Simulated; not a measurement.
# La2Co2C, PBE: a self-consistent calculation at fixed positions

Program: an electronic-structure code (development build), plane waves with its own PAW datasets. The cell is a crystal's, with a point defect. It was generated, and needn't be a real material.

## Input

Lengths are in Å, energies in eV and positions fractional. Keys for the starting density, mixing and convergence are left out.

```yaml
crystal:
  lattice:
    - [-1.887413, 3.032948, 4.305407]
    - [4.27434, 0.035032, 0.206331]
    - [1.938621, 3.016521, -4.270787]
  atoms:
    - { symbol: La, position: [0.206458, 0.713439, 0.793735] }
    - { symbol: La, position: [0.818995, 0.336656, 0.184695] }
    - { symbol: Co, position: [0.315633, 0.029869, 0.301366] }
    - { symbol: Co, position: [0.679907, 0.007022, 0.710672] }
    - { symbol: C, position: [0.967837, 0.991982, 0.011703] }
kpoints:
  mp_grid: { grid: [4, 5, 4], shift: [0.0, 0.5, 0.0] }
magnetization:
  spin_polarized: false
scf:
  occupations: { method: fermi_dirac }
  lower_state_search: "off"
hamiltonian:
  pseudopotentials: { kind: paw }
  xc: pbe
basis:
  ecutwfc: 420
```

## Result

- Free energy: -23002.3761 eV per cell, -4600.4752 eV per atom (its zero depends on the PAW datasets)
- Energy extrapolated to zero smearing: -23002.3004 eV per cell
- Valence electrons: 60
- k-points at the start of the run: 42
- Spin: not polarised

Electrons near each atom are the smooth valence density's integral over a sphere (radii in Å: La 1.40, Co 1.39, C 1.06). The spheres may overlap, only waves up to 11 Å⁻¹ are summed, and the values aren't ionic charges.

| Atom | Electrons |
|---|---|
| La 1 | 8.25 |
| La 2 | 8.32 |
| Co 3 | 16.73 |
| Co 4 | 17.01 |
| C 5 | 3.82 |

Long-wave Fourier components of the smooth valence density, as its integral over the cell times exp(-iG·r), in electrons:

| h k l | d, Å | Re | Im |
|---|---|---|---|
| 1 0 0 | 5.000 | -4.30 | 0.13 |
| 0 0 1 | 4.952 | -0.31 | 0.37 |
| 1 0 -1 | 4.375 | 22.3 | 3.89 |
| 0 1 0 | 3.987 | 26.8 | -2.42 |
| 1 -1 -1 | 3.688 | 26.6 | 5.23 |
| 0 1 1 | 3.508 | -16.7 | 2.30 |
| 1 -1 0 | 3.456 | -16.5 | -1.55 |
| 1 0 1 | 3.024 | -8.54 | 0.67 |
| 1 1 0 | 2.862 | -4.13 | 0.44 |
| 0 1 -1 | 2.816 | 2.38 | -0.55 |
| 2 0 -1 | 2.638 | -16.1 | 1.30 |
| 1 -1 -2 | 2.627 | 2.09 | -0.70 |
| 2 -1 -1 | 2.619 | -4.11 | -1.51 |
| 1 0 -2 | 2.617 | -6.66 | 1.52 |

This state isn't known to be the ground state.
